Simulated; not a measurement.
# Tl4Se4, PBE: a self-consistent calculation at fixed positions

Program: an electronic-structure code (development build), plane waves with its own PAW datasets. The cell is strained, with displaced atoms. It was generated, and needn't be a real material.

## Input

Lengths are in Å, energies in eV and positions fractional. Keys for the starting density, mixing and convergence are left out.

```yaml
crystal:
  lattice:
    - [-3.883905, 3.884161, 3.409536]
    - [3.872103, -3.88204, 3.393584]
    - [3.914164, 3.912298, -3.407105]
  atoms:
    - { symbol: Tl, position: [0.252758, 0.229056, 0.991222] }
    - { symbol: Tl, position: [0.747239, 0.756869, 0.997079] }
    - { symbol: Tl, position: [0.771976, 0.268551, 0.509237] }
    - { symbol: Tl, position: [0.262376, 0.745246, 0.514011] }
    - { symbol: Se, position: [0.669061, 0.171781, 0.861346] }
    - { symbol: Se, position: [0.170316, 0.32261, 0.495967] }
    - { symbol: Se, position: [0.325834, 0.833248, 0.141474] }
    - { symbol: Se, position: [0.832449, 0.676888, 0.500143] }
kpoints:
  mp_grid: { grid: [4, 4, 3], shift: [0.5, 0.0, 0.0] }
magnetization:
  spin_polarized: false
scf:
  occupations: { method: cold, width: 0.0252 }
  lower_state_search: "off"
hamiltonian:
  pseudopotentials: { kind: paw }
  xc: pbe
basis:
  ecutwfc: 420
```

## Result

- Free energy: -67653.8716 eV per cell, -8456.7340 eV per atom (its zero depends on the PAW datasets)
- Energy extrapolated to zero smearing: -67653.8716 eV per cell
- Valence electrons: 116
- k-points at the start of the run: 24
- Spin: not polarised

Electrons near each atom are the smooth valence density's integral over a sphere (radii in Å: Tl 1.40, Se 1.40). The spheres may overlap, only waves up to 11 Å⁻¹ are summed, and the values aren't ionic charges.

| Atom | Electrons |
|---|---|
| Tl 1 | 11.19 |
| Tl 2 | 11.18 |
| Tl 3 | 11.47 |
| Tl 4 | 11.48 |
| Se 5 | 15.02 |
| Se 6 | 15.15 |
| Se 7 | 14.97 |
| Se 8 | 15.09 |

Long-wave Fourier components of the smooth valence density, as its integral over the cell times exp(-iG·r), in electrons:

| h k l | d, Å | Re | Im |
|---|---|---|---|
| 0 0 1 | 5.531 | -10.1 | 1.77 |
| 1 -1 0 | 5.488 | -12.2 | -0.64 |
| 1 0 -1 | 5.132 | -4.34 | 0.57 |
| 1 0 0 | 5.128 | 0.65 | -0.41 |
| 0 1 -1 | 5.124 | 5.63 | 0.01 |
| 0 1 0 | 5.114 | 1.51 | -0.07 |
| 1 -1 1 | 3.898 | 4.22 | -2.85 |
| 1 -1 -1 | 3.893 | 4.32 | -1.55 |
| 1 1 -1 | 3.401 | 16.1 | 0.85 |
| 1 0 -2 | 3.111 | 31.7 | 0.46 |
| 0 1 -2 | 3.111 | -32.3 | 0.03 |
| 1 0 1 | 3.109 | -33.2 | -0.17 |
| 0 1 1 | 3.104 | 33.8 | -0.39 |
| 2 -1 0 | 3.097 | 30.8 | 0.12 |

This state isn't known to be the ground state.
